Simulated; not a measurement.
# Si4Eu2, PBE +U: a self-consistent calculation at fixed positions

Program: an electronic-structure code (development build), plane waves with its own PAW datasets. The cell is a known structure type with other elements put in, at an estimated volume. It was generated, and needn't be a real material.

## Input

Lengths are in Å, energies in eV and positions fractional. Keys for the starting density, mixing and convergence are left out.

```yaml
crystal:
  lattice:
    - [0.0, 4.114362, 0.0]
    - [4.114362, 0.0, 0.0]
    - [2.057181, 2.057181, -6.787833]
  atoms:
    - { symbol: Si, position: [0.4167, 0.4167, 0.1666] }
    - { symbol: Si, position: [0.1667, 0.6667, 0.6666] }
    - { symbol: Si, position: [0.3333, 0.8333, 0.3334] }
    - { symbol: Si, position: [0.5833, 0.5833, 0.8334] }
    - { symbol: Eu, position: [0.0, 0.0, 0.0], spin: 7.0 }
    - { symbol: Eu, position: [0.75, 0.25, 0.5], spin: 7.0 }
kpoints:
  mp_grid: { grid: [5, 5, 3], shift: [0.0, 0.0, 0.0] }
magnetization:
  spin_polarized: true
scf:
  occupations: { method: fermi_dirac, width: 0.0348 }
hamiltonian:
  pseudopotentials: { kind: paw }
  xc: pbe
  hubbard:
    sites: [{ species: Eu, l: f, u_eff: 2.66 }]
    projectors: all-electron-ortho-atomic
basis:
  ecutwfc: 420
```

## Result

- Free energy: -20078.5803 eV per cell, -3346.4301 eV per atom (its zero depends on the PAW datasets)
- Energy extrapolated to zero smearing: -20078.5750 eV per cell
- Valence electrons: 50
- k-points at the start of the run: 24
- Spin: collinear
- Total spin moment of the cell: about 13.8 μB

Electrons near each atom are the smooth valence density's integral over a sphere (radii in Å: Si 1.40, Eu 1.40). The spheres may overlap, only waves up to 11 Å⁻¹ are summed, and the values aren't ionic charges. The spin moments are the program's own, from other spheres that don't overlap.

| Atom | Electrons | Spin moment, μB |
|---|---|---|
| Si 1 | 3.67 | -0.02 |
| Si 2 | 3.67 | -0.02 |
| Si 3 | 3.67 | -0.02 |
| Si 4 | 3.67 | -0.02 |
| Eu 5 | 14.96 | 6.72 |
| Eu 6 | 14.96 | 6.72 |

Long-wave Fourier components of the smooth valence density, as its integral over the cell times exp(-iG·r), in electrons:

| h k l | d, Å | Re | Im |
|---|---|---|---|
| 0 1 0 | 3.938 | 8.61 | -8.61 |
| 0 1 1 | 3.938 | 8.60 | 8.60 |
| 1 0 0 | 3.938 | 8.61 | 8.61 |
| 1 0 1 | 3.938 | 8.60 | -8.60 |
| 0 0 2 | 3.394 | 18.5 | 0.00 |
| 0 1 2 | 3.044 | 9.79 | -9.79 |
| 0 1 -1 | 3.044 | 9.79 | 9.79 |
| 1 0 2 | 3.044 | 9.79 | 9.79 |
| 1 0 -1 | 3.044 | 9.79 | -9.79 |
| 1 1 0 | 2.674 | 18.9 | 0.00 |
| 1 1 2 | 2.674 | 18.9 | 0.00 |
| 1 -1 1 | 2.674 | 18.9 | 0.00 |
| 1 -1 -1 | 2.674 | 18.9 | 0.00 |
| 0 1 3 | 2.266 | 7.67 | 7.67 |

This state isn't known to be the ground state.
